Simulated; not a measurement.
# Bi2SnTe2S2, PBE: a self-consistent calculation at fixed positions

Program: an electronic-structure code (development build), plane waves with its own PAW datasets. The cell is a known structure type with other elements put in, at an estimated volume. It was generated, and needn't be a real material.

## Input

Lengths are in Å, energies in eV and positions fractional. Keys for the starting density, mixing and convergence are left out.

```yaml
crystal:
  lattice:
    - [2.126881, 3.683861, 0.0]
    - [-2.126881, 3.683861, 0.0]
    - [0.0, -2.455908, 13.41942]
  atoms:
    - { symbol: Bi, position: [0.58139, 0.58139, 0.74417] }
    - { symbol: Bi, position: [0.41861, 0.41861, 0.25583] }
    - { symbol: Sn, position: [0.0, 0.0, 0.0] }
    - { symbol: Te, position: [0.87066, 0.87066, 0.61198] }
    - { symbol: Te, position: [0.12934, 0.12934, 0.38802] }
    - { symbol: S, position: [0.29134, 0.29134, 0.87402] }
    - { symbol: S, position: [0.70866, 0.70866, 0.12598] }
kpoints:
  mp_grid: { grid: [5, 5, 2], shift: [0.5, 0.5, 0.0] }
magnetization:
  spin_polarized: false
scf:
  occupations: { method: fermi_dirac, width: 0.1326 }
  lower_state_search: "off"
hamiltonian:
  pseudopotentials: { kind: paw }
  xc: pbe
basis:
  ecutwfc: 420
```

## Result

- Free energy: -46583.5617 eV per cell, -6654.7945 eV per atom (its zero depends on the PAW datasets)
- Energy extrapolated to zero smearing: -46583.5560 eV per cell
- Valence electrons: 88
- k-points at the start of the run: 18
- Spin: not polarised

Electrons near each atom are the smooth valence density's integral over a sphere (radii in Å: Bi 1.40, Sn 1.40, Te 1.40, S 1.32). The spheres may overlap, only waves up to 11 Å⁻¹ are summed, and the values aren't ionic charges.

| Atom | Electrons |
|---|---|
| Bi 1 | 12.67 |
| Bi 2 | 12.67 |
| Sn 3 | 11.95 |
| Te 4 | 14.06 |
| Te 5 | 14.06 |
| S 6 | 5.20 |
| S 7 | 5.20 |

Long-wave Fourier components of the smooth valence density, as its integral over the cell times exp(-iG·r), in electrons:

| h k l | d, Å | Re | Im |
|---|---|---|---|
| 0 0 1 | 13.419 | -3.08 | 0.00 |
| 0 0 2 | 6.710 | -8.90 | 0.00 |
| 0 0 3 | 4.473 | 19.5 | 0.00 |
| 1 1 -1 | 3.668 | 6.19 | 0.00 |
| 0 1 0 | 3.668 | 6.19 | 0.00 |
| 1 0 0 | 3.668 | 6.19 | 0.00 |
| 1 1 0 | 3.624 | 11.9 | 0.00 |
| 0 1 -1 | 3.624 | 11.9 | 0.00 |
| 1 0 -1 | 3.624 | 11.9 | 0.00 |
| 1 1 -2 | 3.459 | -16.8 | 0.00 |
| 0 1 1 | 3.459 | -16.8 | 0.00 |
| 1 0 1 | 3.459 | -16.8 | 0.00 |
| 0 0 4 | 3.355 | 0.38 | 0.00 |
| 0 1 -2 | 3.350 | 4.91 | 0.00 |

This state isn't known to be the ground state.
